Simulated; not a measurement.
# F6ReK2, a composed functional: a self-consistent calculation at fixed positions

Program: an electronic-structure code (development build), plane waves with its own PAW datasets. The cell matches entry 2106284 of the Crystallography Open Database, at 0.986 times its volume per atom.

## Input

Lengths are in Å, energies in eV and positions fractional. Keys for the starting density, mixing and convergence are left out.

```yaml
crystal:
  lattice:
    - [2.925341, 5.066836, 0.0]
    - [-2.925341, 5.066836, 0.0]
    - [0.0, 0.0, 4.58879]
  atoms:
    - { symbol: F, position: [0.1617, 0.6766, 0.7724] }
    - { symbol: F, position: [0.1617, 0.1617, 0.7724] }
    - { symbol: F, position: [0.6766, 0.1617, 0.7724] }
    - { symbol: F, position: [0.8383, 0.3234, 0.2276] }
    - { symbol: F, position: [0.3234, 0.8383, 0.2276] }
    - { symbol: F, position: [0.8383, 0.8383, 0.2276] }
    - { symbol: Re, position: [0.0, 0.0, 0.0] }
    - { symbol: K, position: [0.3333, 0.3334, 0.3007] }
    - { symbol: K, position: [0.6667, 0.6666, 0.6993] }
kpoints:
  mp_grid: { grid: [4, 4, 4], shift: [0.0, 0.0, 0.0] }
magnetization:
  spin_polarized: false
scf:
  occupations: { method: methfessel_paxton, width: 0.0231 }
  lower_state_search: "off"
hamiltonian:
  pseudopotentials: { kind: paw }
  xc: { exchange: r2scan, correlation: pbesol }
basis:
  ecutwfc: 500
```

## Result

- Free energy: -18858.6001 eV per cell, -2095.4000 eV per atom (its zero depends on the PAW datasets)
- Energy extrapolated to zero smearing: -18858.5997 eV per cell
- Valence electrons: 75
- k-points at the start of the run: 24
- Spin: not polarised

Electrons near each atom are the smooth valence density's integral over a sphere (radii in Å: F 0.96, Re 1.40, K 1.40). The spheres may overlap, only waves up to 11 Å⁻¹ are summed, and the values aren't ionic charges.

| Atom | Electrons |
|---|---|
| F 1 | 6.78 |
| F 2 | 6.78 |
| F 3 | 6.78 |
| F 4 | 6.78 |
| F 5 | 6.78 |
| F 6 | 6.78 |
| Re 7 | 14.26 |
| K 8 | 7.81 |
| K 9 | 7.81 |

Long-wave Fourier components of the smooth valence density, as its integral over the cell times exp(-iG·r), in electrons:

| h k l | d, Å | Re | Im |
|---|---|---|---|
| 0 1 0 | 5.067 | 12.5 | 0.00 |
| 1 0 0 | 5.067 | 12.5 | 0.00 |
| 1 1 0 | 5.067 | 12.5 | 0.00 |
| 0 0 1 | 4.589 | 12.2 | 0.00 |
| 0 1 1 | 3.401 | 11.8 | 0.00 |
| 0 1 -1 | 3.401 | 11.6 | 0.00 |
| 1 0 1 | 3.401 | 11.8 | 0.00 |
| 1 0 -1 | 3.401 | 11.6 | 0.00 |
| 1 1 1 | 3.401 | 11.6 | 0.00 |
| 1 1 -1 | 3.401 | 11.8 | 0.00 |
| 1 -1 0 | 2.925 | 6.99 | 0.00 |
| 1 2 0 | 2.925 | 6.99 | 0.00 |
| 2 1 0 | 2.925 | 6.99 | 0.00 |
| 0 2 0 | 2.533 | -12.3 | 0.00 |

This state isn't known to be the ground state.
